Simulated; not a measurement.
# Se8Cu2V2Y4, a composed functional: a self-consistent calculation at fixed positions

Program: an electronic-structure code (development build), plane waves with its own PAW datasets. The cell is a known structure type with other elements put in, at an estimated volume. It was generated, and needn't be a real material.

## Input

Lengths are in Å, energies in eV and positions fractional. Keys for the starting density, mixing and convergence are left out.

```yaml
crystal:
  lattice:
    - [-5.45514, 0.0, 0.0]
    - [2.72757, 0.0, 11.367135]
    - [2.72757, 6.424649, 0.0]
  atoms:
    - { symbol: Se, position: [0.7434, 0.1362, 0.0658] }
    - { symbol: Se, position: [0.3928, 0.1362, 0.4342] }
    - { symbol: Se, position: [0.0414, 0.3638, 0.4342] }
    - { symbol: Se, position: [0.3224, 0.3638, 0.0658] }
    - { symbol: Se, position: [0.2566, 0.8638, 0.9342] }
    - { symbol: Se, position: [0.6072, 0.8638, 0.5658] }
    - { symbol: Se, position: [0.9586, 0.6362, 0.5658] }
    - { symbol: Se, position: [0.6776, 0.6362, 0.9342] }
    - { symbol: Cu, position: [0.625, 0.25, 0.25] }
    - { symbol: Cu, position: [0.375, 0.75, 0.75] }
    - { symbol: V, position: [0.125, 0.25, 0.25] }
    - { symbol: V, position: [0.875, 0.75, 0.75] }
    - { symbol: "Y", position: [0.055, 0.11, 0.75] }
    - { symbol: "Y", position: [0.695, 0.39, 0.75] }
    - { symbol: "Y", position: [0.945, 0.89, 0.25] }
    - { symbol: "Y", position: [0.305, 0.61, 0.25] }
kpoints:
  mp_grid: { grid: [4, 2, 3], shift: [0.5, 0.0, 0.0] }
magnetization:
  spin_polarized: false
scf:
  occupations: { method: fermi_dirac }
  lower_state_search: "off"
hamiltonian:
  pseudopotentials: { kind: paw }
  xc: { exchange: { b88: 0.13, rpw86: 0.87 }, correlation: lyp }
basis:
  ecutwfc: 420
```

## Result

- Free energy: -78702.4218 eV per cell, -4918.9014 eV per atom (its zero depends on the PAW datasets)
- Energy extrapolated to zero smearing: -78702.1007 eV per cell
- Valence electrons: 236
- k-points at the start of the run: 12
- Spin: not polarised

Electrons near each atom are the smooth valence density's integral over a sphere (radii in Å: Se 1.40, Cu 1.40, V 1.40, Y 1.40). The spheres may overlap, only waves up to 11 Å⁻¹ are summed, and the values aren't ionic charges.

| Atom | Electrons |
|---|---|
| Se 1 | 15.33 |
| Se 2 | 15.33 |
| Se 3 | 15.33 |
| Se 4 | 15.33 |
| Se 5 | 15.33 |
| Se 6 | 15.33 |
| Se 7 | 15.33 |
| Se 8 | 15.33 |
| Cu 9 | 19.13 |
| Cu 10 | 19.13 |
| V 11 | 13.37 |
| V 12 | 13.37 |
| Y 13 | 8.71 |
| Y 14 | 8.71 |
| Y 15 | 8.71 |
| Y 16 | 8.71 |

Long-wave Fourier components of the smooth valence density, as its integral over the cell times exp(-iG·r), in electrons:

| h k l | d, Å | Re | Im |
|---|---|---|---|
| 0 2 0 | 5.684 | -67.0 | 0.00 |
| 0 1 1 | 5.593 | -70.2 | 0.00 |
| 0 1 -1 | 5.593 | 70.2 | 0.00 |
| 1 0 0 | 4.903 | -7.47 | 0.00 |
| 1 0 -1 | 4.903 | -7.47 | 0.00 |
| 1 -1 0 | 4.903 | -7.47 | 0.00 |
| 1 -1 -1 | 4.903 | 7.48 | 0.00 |
| 1 1 0 | 4.186 | -10.4 | 0.00 |
| 1 -2 0 | 4.186 | -10.4 | 0.00 |
| 1 1 -1 | 4.186 | 10.4 | 0.00 |
| 1 -2 -1 | 4.186 | -10.4 | 0.00 |
| 1 2 0 | 3.370 | 31.9 | 0.00 |
| 1 -3 0 | 3.370 | 31.9 | 0.00 |
| 1 2 -1 | 3.370 | 31.9 | 0.00 |

This state isn't known to be the ground state.
